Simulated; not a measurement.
# F4O4In4, r2SCAN: a self-consistent calculation at fixed positions

Program: an electronic-structure code (development build), plane waves with its own PAW datasets. The cell is a crystal's, with a point defect. It was generated, and needn't be a real material.

## Input

Lengths are in Å, energies in eV and positions fractional. Keys for the starting density, mixing and convergence are left out.

```yaml
crystal:
  lattice:
    - [-4.040062, -0.00297, 3.403246]
    - [4.039115, -0.012309, 3.402122]
    - [-0.006166, 4.917958, 3.391629]
  atoms:
    - { symbol: F, position: [0.723952, 0.032123, 0.552228] }
    - { symbol: O, position: [0.033043, 0.327337, 0.940651] }
    - { symbol: O, position: [0.264747, 0.994797, 0.498861] }
    - { symbol: O, position: [0.945967, 0.727911, 0.004453] }
    - { symbol: F, position: [0.463087, 0.513654, 0.999006] }
    - { symbol: O, position: [0.011568, 0.457556, 0.540301] }
    - { symbol: F, position: [0.46085, 0.458472, 0.517741] }
    - { symbol: F, position: [0.475515, 0.031554, 0.047583] }
    - { symbol: In, position: [0.638754, 0.300699, 0.260238] }
    - { symbol: In, position: [0.027446, 0.876495, 0.278631] }
    - { symbol: In, position: [0.318784, 0.702241, 0.7096] }
    - { symbol: In, position: [0.864909, 0.04703, 0.757916] }
kpoints:
  mp_grid: { grid: [4, 4, 4], shift: [0.0, 0.0, 0.0] }
magnetization:
  spin_polarized: false
scf:
  occupations: { method: fermi_dirac }
  lower_state_search: "off"
hamiltonian:
  pseudopotentials: { kind: paw }
  xc: r2scan
total_charge: 1
basis:
  ecutwfc: 500
```

## Result

- Free energy: -27965.2901 eV per cell, -2330.4408 eV per atom (its zero depends on the PAW datasets)
- Energy extrapolated to zero smearing: -27965.1989 eV per cell
- Valence electrons: 103
- k-points at the start of the run: 36
- Spin: not polarised

Electrons near each atom are the smooth valence density's integral over a sphere (radii in Å: F 0.96, O 0.95, In 1.40). The spheres may overlap, only waves up to 11 Å⁻¹ are summed, and the values aren't ionic charges.

| Atom | Electrons |
|---|---|
| F 1 | 7.05 |
| O 2 | 5.67 |
| O 3 | 5.99 |
| O 4 | 5.75 |
| F 5 | 6.74 |
| O 6 | 5.62 |
| F 7 | 6.79 |
| F 8 | 6.78 |
| In 9 | 11.88 |
| In 10 | 11.32 |
| In 11 | 12.53 |
| In 12 | 12.75 |

Long-wave Fourier components of the smooth valence density, as its integral over the cell times exp(-iG·r), in electrons:

| h k l | d, Å | Re | Im |
|---|---|---|---|
| 0 0 1 | 4.926 | -4.41 | 3.97 |
| 0 1 0 | 4.611 | 7.09 | -0.25 |
| 1 0 0 | 4.606 | 1.21 | 1.29 |
| 1 0 1 | 4.599 | 5.70 | 5.56 |
| 0 1 1 | 4.592 | -9.61 | 1.15 |
| 1 -1 0 | 4.040 | -4.34 | 0.97 |
| 1 1 1 | 3.403 | -4.75 | -0.19 |
| 1 -1 1 | 3.127 | -26.8 | -4.22 |
| 1 -1 -1 | 3.120 | 31.4 | 1.18 |
| 1 1 0 | 2.805 | 21.2 | 13.6 |
| 1 1 2 | 2.794 | -23.1 | -3.04 |
| 0 1 -1 | 2.783 | 1.48 | 1.46 |
| 1 0 -1 | 2.780 | -3.67 | -1.19 |
| 1 0 2 | 2.775 | -9.49 | 2.01 |

This state isn't known to be the ground state.
